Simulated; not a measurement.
# F3Pb2, r2SCAN: a self-consistent calculation at fixed positions

Program: an electronic-structure code (development build), plane waves with its own PAW datasets. The cell is a crystal's, with a point defect. It was generated, and needn't be a real material.

## Input

Lengths are in Å, energies in eV and positions fractional. Keys for the starting density, mixing and convergence are left out.

```yaml
crystal:
  lattice:
    - [-2.873827, 0.036032, 2.816908]
    - [2.910335, -0.063436, 2.853416]
    - [-0.099468, 6.076497, -0.027404]
  atoms:
    - { symbol: F, position: [0.948423, 0.497171, 0.222924] }
    - { symbol: F, position: [0.011687, 0.538504, 0.730664] }
    - { symbol: F, position: [0.470043, 0.991747, 0.239869] }
    - { symbol: Pb, position: [0.968591, 0.045435, 0.02349] }
    - { symbol: Pb, position: [0.473637, 0.452653, 0.494351] }
kpoints:
  mp_grid: { grid: [5, 5, 3], shift: [0.0, 0.5, 0.5] }
magnetization:
  spin_polarized: false
scf:
  occupations: { method: cold, width: 0.0299 }
  lower_state_search: "off"
hamiltonian:
  pseudopotentials: { kind: paw }
  xc: r2scan
basis:
  ecutwfc: 500
```

## Result

- Free energy: -26271.9864 eV per cell, -5254.3973 eV per atom (its zero depends on the PAW datasets)
- Energy extrapolated to zero smearing: -26271.9866 eV per cell
- Valence electrons: 49
- k-points at the start of the run: 38
- Spin: not polarised

Electrons near each atom are the smooth valence density's integral over a sphere (radii in Å: F 0.96, Pb 1.40). The spheres may overlap, only waves up to 11 Å⁻¹ are summed, and the values aren't ionic charges.

| Atom | Electrons |
|---|---|
| F 1 | 6.75 |
| F 2 | 6.70 |
| F 3 | 6.72 |
| Pb 4 | 11.85 |
| Pb 5 | 11.80 |

Long-wave Fourier components of the smooth valence density, as its integral over the cell times exp(-iG·r), in electrons:

| h k l | d, Å | Re | Im |
|---|---|---|---|
| 0 0 1 | 6.074 | 0.62 | -8.58 |
| 0 1 0 | 4.074 | -5.91 | -3.72 |
| 1 0 0 | 4.023 | 5.81 | 0.65 |
| 0 1 -1 | 3.431 | 17.7 | 6.48 |
| 1 0 1 | 3.380 | 17.5 | 8.44 |
| 0 1 1 | 3.337 | 14.2 | -6.53 |
| 1 0 -1 | 3.328 | 14.7 | -1.92 |
| 0 0 2 | 3.037 | -1.34 | -5.52 |
| 1 -1 0 | 2.891 | -2.43 | -0.93 |
| 1 1 0 | 2.835 | -2.05 | 1.14 |
| 1 -1 1 | 2.645 | -2.20 | 7.42 |
| 1 1 -1 | 2.578 | 4.48 | -7.57 |
| 1 -1 -1 | 2.577 | -0.28 | -0.21 |
| 1 1 1 | 2.560 | -4.34 | -0.22 |

This state isn't known to be the ground state.
